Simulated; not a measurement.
# Co5Th, r2SCAN: a self-consistent calculation at fixed positions

Program: an electronic-structure code (development build), plane waves with its own PAW datasets. The cell is strained, with displaced atoms. It was generated, and needn't be a real material.

## Input

Lengths are in Å, energies in eV and positions fractional. Keys for the starting density, mixing and convergence are left out.

```yaml
crystal:
  lattice:
    - [2.317788, 4.254961, -0.008099]
    - [-2.518036, 4.370574, -0.180802]
    - [0.138242, -0.0873, 3.97439]
  atoms:
    - { symbol: Co, position: [0.484025, 0.53846, 0.487316] }
    - { symbol: Co, position: [0.539318, 0.968537, 0.486809] }
    - { symbol: Co, position: [0.985251, 0.527642, 0.531598] }
    - { symbol: Co, position: [0.312053, 0.365858, 0.959085] }
    - { symbol: Co, position: [0.631265, 0.697556, 0.018221] }
    - { symbol: Th, position: [0.965989, 0.008678, 0.960728] }
kpoints:
  mp_grid: { grid: [4, 4, 5], shift: [0.0, 0.5, 0.0] }
magnetization:
  spin_polarized: false
scf:
  occupations: { method: fermi_dirac }
  lower_state_search: "off"
hamiltonian:
  pseudopotentials: { kind: paw }
  xc: r2scan
basis:
  ecutwfc: 500
```

## Result

- Free energy: -38900.3094 eV per cell, -6483.3849 eV per atom (its zero depends on the PAW datasets)
- Energy extrapolated to zero smearing: -38900.1309 eV per cell
- Valence electrons: 97
- k-points at the start of the run: 40
- Spin: not polarised

Electrons near each atom are the smooth valence density's integral over a sphere (radii in Å: Co 1.39, Th 1.40). The spheres may overlap, only waves up to 11 Å⁻¹ are summed, and the values aren't ionic charges.

| Atom | Electrons |
|---|---|
| Co 1 | 17.04 |
| Co 2 | 17.26 |
| Co 3 | 17.22 |
| Co 4 | 17.04 |
| Co 5 | 17.24 |
| Th 6 | 8.68 |

Long-wave Fourier components of the smooth valence density, as its integral over the cell times exp(-iG·r), in electrons:

| h k l | d, Å | Re | Im |
|---|---|---|---|
| 1 1 0 | 4.306 | -21.3 | 1.23 |
| 0 1 0 | 4.291 | -22.0 | 11.4 |
| 1 0 0 | 4.130 | -23.0 | 2.04 |
| 0 0 1 | 3.964 | -8.43 | 4.01 |
| 0 1 -1 | 3.039 | -0.17 | -1.88 |
| 1 1 -1 | 2.979 | 9.37 | 2.92 |
| 1 0 1 | 2.918 | 6.39 | 0.82 |
| 1 1 1 | 2.858 | -0.11 | -1.61 |
| 1 0 -1 | 2.806 | -1.30 | -9.11 |
| 0 1 1 | 2.800 | 6.77 | -8.10 |
| 1 2 0 | 2.517 | 13.7 | -5.03 |
| 2 1 0 | 2.420 | 12.2 | 1.32 |
| 1 -1 0 | 2.412 | 12.3 | 14.3 |
| 1 2 -1 | 2.198 | 30.0 | -9.36 |

This state isn't known to be the ground state.
